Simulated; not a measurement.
# Ir2B4, a composed functional: a self-consistent calculation at fixed positions

Program: an electronic-structure code (development build), plane waves with its own PAW datasets. The cell is a known structure type with other elements put in, at an estimated volume. It was generated, and needn't be a real material.

## Input

Lengths are in Å, energies in eV and positions fractional. Keys for the starting density, mixing and convergence are left out.

```yaml
crystal:
  lattice:
    - [4.33821402, 0.0, 0.0]
    - [0.0, 4.33821402, 0.0]
    - [0.0, 0.0, 3.04159383]
  atoms:
    - { symbol: Ir, position: [0.0, 0.0, 0.0] }
    - { symbol: Ir, position: [0.5, 0.5, 0.5] }
    - { symbol: B, position: [0.3077, 0.3077, 0.0] }
    - { symbol: B, position: [0.1923, 0.8077, 0.5] }
    - { symbol: B, position: [0.6923, 0.6923, 0.0] }
    - { symbol: B, position: [0.8077, 0.1923, 0.5] }
kpoints:
  mp_grid: { grid: [4, 4, 6], shift: [0.0, 0.0, 0.0] }
magnetization:
  spin_polarized: false
scf:
  occupations: { method: gaussian, width: 0.1786 }
  lower_state_search: "off"
hamiltonian:
  pseudopotentials: { kind: paw }
  xc: { exchange: { rpw86: 0.57, pbe: 0.43 }, correlation: vwn5 }
basis:
  ecutwfc: 420
```

## Result

- Free energy: -24774.4657 eV per cell, -4129.0776 eV per atom (its zero depends on the PAW datasets)
- Energy extrapolated to zero smearing: -24774.4460 eV per cell
- Valence electrons: 46
- k-points at the start of the run: 24
- Spin: not polarised

Electrons near each atom are the smooth valence density's integral over a sphere (radii in Å: Ir 1.40, B 1.15). The spheres may overlap, only waves up to 11 Å⁻¹ are summed, and the values aren't ionic charges.

| Atom | Electrons |
|---|---|
| Ir 1 | 17.58 |
| Ir 2 | 17.58 |
| B 3 | 3.74 |
| B 4 | 3.74 |
| B 5 | 3.74 |
| B 6 | 3.74 |

Long-wave Fourier components of the smooth valence density, as its integral over the cell times exp(-iG·r), in electrons:

| h k l | d, Å | Re | Im |
|---|---|---|---|
| 1 1 0 | 3.068 | 21.1 | 0.00 |
| 1 -1 0 | 3.068 | 21.1 | 0.00 |
| 0 1 1 | 2.490 | 14.8 | 0.00 |
| 0 1 -1 | 2.490 | 14.8 | 0.00 |
| 1 0 1 | 2.490 | 14.8 | 0.00 |
| 1 0 -1 | 2.490 | 14.8 | 0.00 |
| 0 2 0 | 2.169 | 10.8 | 0.00 |
| 2 0 0 | 2.169 | 10.8 | 0.00 |
| 1 1 1 | 2.160 | -2.45 | 0.00 |
| 1 1 -1 | 2.160 | -2.45 | 0.00 |
| 1 -1 1 | 2.160 | 2.45 | 0.00 |
| 1 -1 -1 | 2.160 | 2.45 | 0.00 |
| 1 2 0 | 1.940 | 1.14 | 0.00 |
| 1 -2 0 | 1.940 | -1.14 | 0.00 |

This state isn't known to be the ground state.
